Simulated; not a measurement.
# KBeH3, PBE: a self-consistent calculation at fixed positions

Program: an electronic-structure code (development build), plane waves with its own PAW datasets. The cell is a known structure type with other elements put in, then strained and with its atoms displaced. It was generated, and needn't be a real material.

## Input

Lengths are in Å, energies in eV and positions fractional. Keys for the starting density, mixing and convergence are left out.

```yaml
crystal:
  lattice:
    - [3.65984, -0.001484, 0.001307]
    - [-0.001484, 3.660061, 0.000994]
    - [0.001307, 0.000994, 3.658875]
  atoms:
    - { symbol: K, position: [0.557137, 0.495151, 0.502666] }
    - { symbol: Be, position: [0.03482, 0.999041, 0.978775] }
    - { symbol: H, position: [0.97928, 0.003716, 0.505008] }
    - { symbol: H, position: [0.446831, 0.008549, 0.016116] }
    - { symbol: H, position: [0.016837, 0.491736, 0.018748] }
kpoints:
  mp_grid: { grid: [5, 5, 5], shift: [0.0, 0.0, 0.0] }
magnetization:
  spin_polarized: false
scf:
  occupations: { method: cold, width: 0.0387 }
  lower_state_search: "off"
hamiltonian:
  pseudopotentials: { kind: paw }
  xc: pbe
basis:
  ecutwfc: 420
```

## Result

- Free energy: -1677.9609 eV per cell, -335.5922 eV per atom (its zero depends on the PAW datasets)
- Energy extrapolated to zero smearing: -1677.9609 eV per cell
- Valence electrons: 14
- k-points at the start of the run: 63
- Spin: not polarised

Electrons near each atom are the smooth valence density's integral over a sphere (radii in Å: K 1.40, Be 1.31, H 0.66). The spheres may overlap, only waves up to 11 Å⁻¹ are summed, and the values aren't ionic charges.

| Atom | Electrons |
|---|---|
| K 1 | 7.97 |
| Be 2 | 1.74 |
| H 3 | 0.66 |
| H 4 | 0.69 |
| H 5 | 0.65 |

Long-wave Fourier components of the smooth valence density, as its integral over the cell times exp(-iG·r), in electrons:

| h k l | d, Å | Re | Im |
|---|---|---|---|
| 0 1 0 | 3.660 | -4.32 | -0.29 |
| 1 0 0 | 3.660 | -3.94 | 1.60 |
| 0 0 1 | 3.659 | -4.33 | 0.08 |
| 1 -1 0 | 2.589 | 3.65 | -1.83 |
| 1 0 1 | 2.588 | 3.62 | -2.02 |
| 0 1 1 | 2.588 | 3.94 | 0.10 |
| 0 1 -1 | 2.587 | 3.94 | 0.05 |
| 1 1 0 | 2.587 | 3.71 | -1.62 |
| 1 0 -1 | 2.587 | 3.73 | -2.03 |
| 1 -1 1 | 2.114 | -4.47 | 1.17 |
| 1 -1 -1 | 2.113 | -4.48 | 0.76 |
| 1 1 1 | 2.113 | -4.57 | 1.00 |
| 1 1 -1 | 2.111 | -4.57 | 0.58 |
| 0 2 0 | 1.830 | 3.64 | 0.13 |

This state isn't known to be the ground state.
